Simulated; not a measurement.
# Ag2K2F8, a composed functional: a self-consistent calculation at fixed positions

Program: an electronic-structure code (development build), plane waves with its own PAW datasets. The cell is disordered. It was generated, and needn't be a real material.

## Input

Lengths are in Å, energies in eV and positions fractional. Keys for the starting density, mixing and convergence are left out.

```yaml
crystal:
  lattice:
    - [5.617955, -0.224628, 0.35239]
    - [0.622161, 5.749661, -0.578721]
    - [1.46726, -0.144672, 6.920792]
  atoms:
    - { symbol: Ag, position: [0.968465, 0.259589, 0.127353] }
    - { symbol: Ag, position: [0.246346, 0.646716, 0.464185] }
    - { symbol: K, position: [0.325471, 0.712345, 0.970368] }
    - { symbol: K, position: [0.494365, 0.154044, 0.593339] }
    - { symbol: F, position: [0.574421, 0.083457, 0.145804] }
    - { symbol: F, position: [0.841112, 0.525037, 0.438781] }
    - { symbol: F, position: [0.227211, 0.062617, 0.305017] }
    - { symbol: F, position: [0.648203, 0.27818, 0.945666] }
    - { symbol: F, position: [0.962128, 0.17269, 0.781642] }
    - { symbol: F, position: [0.781507, 0.737128, 0.664481] }
    - { symbol: F, position: [0.999996, 0.016521, 0.536443] }
    - { symbol: F, position: [0.889612, 0.489623, 0.861412] }
kpoints:
  mp_grid: { grid: [4, 3, 3], shift: [0.5, 0.0, 0.0] }
magnetization:
  spin_polarized: false
scf:
  occupations: { method: fermi_dirac, width: 0.0368 }
  lower_state_search: "off"
hamiltonian:
  pseudopotentials: { kind: paw }
  xc: { exchange: { slater: 0.76, rpbe: 0.24 }, correlation: pbe }
basis:
  ecutwfc: 420
```

## Result

- Free energy: -24194.4599 eV per cell, -2016.2050 eV per atom (its zero depends on the PAW datasets)
- Energy extrapolated to zero smearing: -24194.4338 eV per cell
- Valence electrons: 112
- k-points at the start of the run: 18
- Spin: not polarised

Electrons near each atom are the smooth valence density's integral over a sphere (radii in Å: Ag 1.40, K 1.40, F 0.96). The spheres may overlap, only waves up to 11 Å⁻¹ are summed, and the values aren't ionic charges.

| Atom | Electrons |
|---|---|
| Ag 1 | 17.72 |
| Ag 2 | 17.67 |
| K 3 | 7.78 |
| K 4 | 7.79 |
| F 5 | 6.50 |
| F 6 | 6.52 |
| F 7 | 6.51 |
| F 8 | 6.51 |
| F 9 | 6.51 |
| F 10 | 6.50 |
| F 11 | 6.49 |
| F 12 | 6.49 |

Long-wave Fourier components of the smooth valence density, as its integral over the cell times exp(-iG·r), in electrons:

| h k l | d, Å | Re | Im |
|---|---|---|---|
| 0 0 1 | 6.769 | -6.05 | -3.49 |
| 0 1 0 | 5.762 | -2.02 | -13.9 |
| 1 0 0 | 5.404 | 20.1 | -0.22 |
| 1 0 1 | 4.941 | -13.5 | 13.2 |
| 0 1 -1 | 4.664 | 9.18 | -19.7 |
| 0 1 1 | 4.156 | -7.57 | -27.4 |
| 1 1 0 | 4.133 | 12.0 | -13.3 |
| 1 -1 0 | 3.775 | -24.1 | 7.11 |
| 1 -1 1 | 3.755 | -4.12 | 19.3 |
| 1 0 -1 | 3.748 | 12.1 | 15.6 |
| 1 1 1 | 3.747 | -6.13 | -16.4 |
| 0 0 2 | 3.385 | 18.0 | -4.82 |
| 1 1 -1 | 3.342 | 8.41 | -13.7 |
| 1 0 2 | 3.309 | 5.21 | -11.3 |

This state isn't known to be the ground state.
